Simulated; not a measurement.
# Sn6Pr2, PBE +U: a self-consistent calculation at fixed positions

Program: an electronic-structure code (development build), plane waves with its own PAW datasets. The cell matches entry 1539066 of the Crystallography Open Database, at 1.032 times its volume per atom.

## Input

Lengths are in Å, energies in eV and positions fractional. Keys for the starting density, mixing and convergence are left out.

```yaml
crystal:
  lattice:
    - [4.77407775, 0.0, 0.0]
    - [0.0, 9.5481555, 0.0]
    - [0.0, 0.0, 4.77407775]
  atoms:
    - { symbol: Sn, position: [0.0, 0.25, 0.5] }
    - { symbol: Sn, position: [0.0, 0.75, 0.5] }
    - { symbol: Sn, position: [0.5, 0.0, 0.5] }
    - { symbol: Sn, position: [0.5, 0.5, 0.5] }
    - { symbol: Sn, position: [0.5, 0.25, 0.0] }
    - { symbol: Sn, position: [0.5, 0.75, 0.0] }
    - { symbol: Pr, position: [0.0, 0.0, 0.0], spin: 2.0 }
    - { symbol: Pr, position: [0.0, 0.5, 0.0], spin: -2.0 }
kpoints:
  mp_grid: { grid: [4, 2, 4], shift: [0.5, 0.0, 0.5] }
magnetization:
  spin_polarized: true
scf:
  occupations: { method: cold, width: 0.2468 }
hamiltonian:
  pseudopotentials: { kind: paw }
  xc: pbe
  hubbard:
    projectors: all-electron-ortho-atomic
    sites: [{ species: Pr, l: f, u_eff: 3.53 }]
basis:
  ecutwfc: 420
```

## Result

- Free energy: -50017.4850 eV per cell, -6252.1856 eV per atom (its zero depends on the PAW datasets)
- Energy extrapolated to zero smearing: -50017.4793 eV per cell
- Valence electrons: 110
- k-points at the start of the run: 16 (the crystal's symmetry wasn't imposed)
- Spin: collinear
- Total spin moment of the cell: about 0.0 μB

Electrons near each atom are the smooth valence density's integral over a sphere (radii in Å: Sn 1.40, Pr 1.40). The spheres may overlap, only waves up to 11 Å⁻¹ are summed, and the values aren't ionic charges. The spin moments are the program's own, from other spheres that don't overlap.

| Atom | Electrons | Spin moment, μB |
|---|---|---|
| Sn 1 | 12.21 | 0.00 |
| Sn 2 | 12.21 | 0.00 |
| Sn 3 | 12.20 | 0.00 |
| Sn 4 | 12.20 | 0.00 |
| Sn 5 | 12.20 | 0.00 |
| Sn 6 | 12.20 | 0.00 |
| Pr 7 | 10.41 | 2.07 |
| Pr 8 | 10.41 | -2.07 |

Long-wave Fourier components of the smooth valence density, as its integral over the cell times exp(-iG·r), in electrons:

| h k l | d, Å | Re | Im |
|---|---|---|---|
| 0 0 1 | 4.774 | -4.08 | 0.00 |
| 0 2 0 | 4.774 | -4.08 | 0.00 |
| 1 0 0 | 4.774 | -4.08 | 0.00 |
| 0 2 1 | 3.376 | -5.03 | 0.00 |
| 0 2 -1 | 3.376 | -5.03 | 0.00 |
| 1 0 1 | 3.376 | -5.05 | 0.00 |
| 1 0 -1 | 3.376 | -5.05 | 0.00 |
| 1 2 0 | 3.376 | -5.05 | 0.00 |
| 1 -2 0 | 3.376 | -5.05 | 0.00 |
| 1 2 1 | 2.756 | 54.8 | 0.00 |
| 1 2 -1 | 2.756 | 54.8 | 0.00 |
| 1 -2 1 | 2.756 | 54.8 | 0.00 |
| 1 -2 -1 | 2.756 | 54.8 | 0.00 |
| 0 0 2 | 2.387 | 46.3 | 0.00 |

This state isn't known to be the ground state. An open f shell has many self-consistent states, and a run often ends in a higher one.
